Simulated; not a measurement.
# Mo4B8, r2SCAN: a self-consistent calculation at fixed positions

Program: an electronic-structure code (development build), plane waves with its own PAW datasets. The cell is strained, with displaced atoms. It was generated, and needn't be a real material.

## Input

Lengths are in Å, energies in eV and positions fractional. Keys for the starting density, mixing and convergence are left out.

```yaml
crystal:
  lattice:
    - [6.254945, -0.121566, -0.020991]
    - [-3.232752, 5.169001, 0.035689]
    - [-0.010712, 0.014846, 3.134928]
  atoms:
    - { symbol: Mo, position: [0.99766, 0.981509, 0.96307] }
    - { symbol: Mo, position: [0.009611, 0.499991, 0.023272] }
    - { symbol: Mo, position: [0.495928, 0.000745, 0.060024] }
    - { symbol: Mo, position: [0.508029, 0.511732, 0.011456] }
    - { symbol: B, position: [0.180024, 0.337823, 0.477204] }
    - { symbol: B, position: [0.181312, 0.856956, 0.452327] }
    - { symbol: B, position: [0.723612, 0.358546, 0.509646] }
    - { symbol: B, position: [0.664292, 0.813768, 0.485184] }
    - { symbol: B, position: [0.350245, 0.185225, 0.484248] }
    - { symbol: B, position: [0.355866, 0.672756, 0.469035] }
    - { symbol: B, position: [0.853423, 0.171878, 0.506202] }
    - { symbol: B, position: [0.820978, 0.63746, 0.520284] }
kpoints:
  mp_grid: { grid: [4, 4, 6], shift: [0.5, 0.0, 0.0] }
magnetization:
  spin_polarized: false
scf:
  occupations: { method: fermi_dirac }
  lower_state_search: "off"
hamiltonian:
  pseudopotentials: { kind: paw }
  xc: r2scan
basis:
  ecutwfc: 500
```

## Result

- Free energy: -21123.4049 eV per cell, -1760.2837 eV per atom (its zero depends on the PAW datasets)
- Energy extrapolated to zero smearing: -21123.3242 eV per cell
- Valence electrons: 80
- k-points at the start of the run: 48
- Spin: not polarised

Electrons near each atom are the smooth valence density's integral over a sphere (radii in Å: Mo 1.40, B 1.15). The spheres may overlap, only waves up to 11 Å⁻¹ are summed, and the values aren't ionic charges.

| Atom | Electrons |
|---|---|
| Mo 1 | 13.20 |
| Mo 2 | 13.33 |
| Mo 3 | 13.28 |
| Mo 4 | 13.39 |
| B 5 | 3.64 |
| B 6 | 3.57 |
| B 7 | 3.86 |
| B 8 | 3.70 |
| B 9 | 3.53 |
| B 10 | 3.72 |
| B 11 | 3.56 |
| B 12 | 3.82 |

Long-wave Fourier components of the smooth valence density, as the integral over the cell of the density times exp(-iG·r), in electrons:

| h k l | d, Å | Re | Im |
|---|---|---|---|
| 1 -1 0 | 5.429 | 0.24 | -0.44 |
| 1 0 0 | 5.239 | -0.01 | 0.10 |
| 0 1 0 | 5.105 | -0.97 | 1.91 |
| 0 0 1 | 3.135 | 19.6 | -3.91 |
| 2 -1 0 | 3.126 | -0.20 | 0.14 |
| 1 -2 0 | 3.041 | -0.10 | -3.31 |
| 1 1 0 | 2.940 | -0.29 | -1.40 |
| 1 -1 -1 | 2.727 | -0.17 | -5.25 |
| 2 -2 0 | 2.714 | 22.7 | -0.74 |
| 1 -1 1 | 2.702 | 0.54 | 4.42 |
| 1 0 -1 | 2.691 | 1.36 | -4.29 |
| 1 0 1 | 2.689 | -0.82 | 3.43 |
| 0 1 1 | 2.683 | 0.09 | 1.74 |
| 0 1 -1 | 2.660 | -0.21 | 1.13 |

This state isn't known to be the ground state.
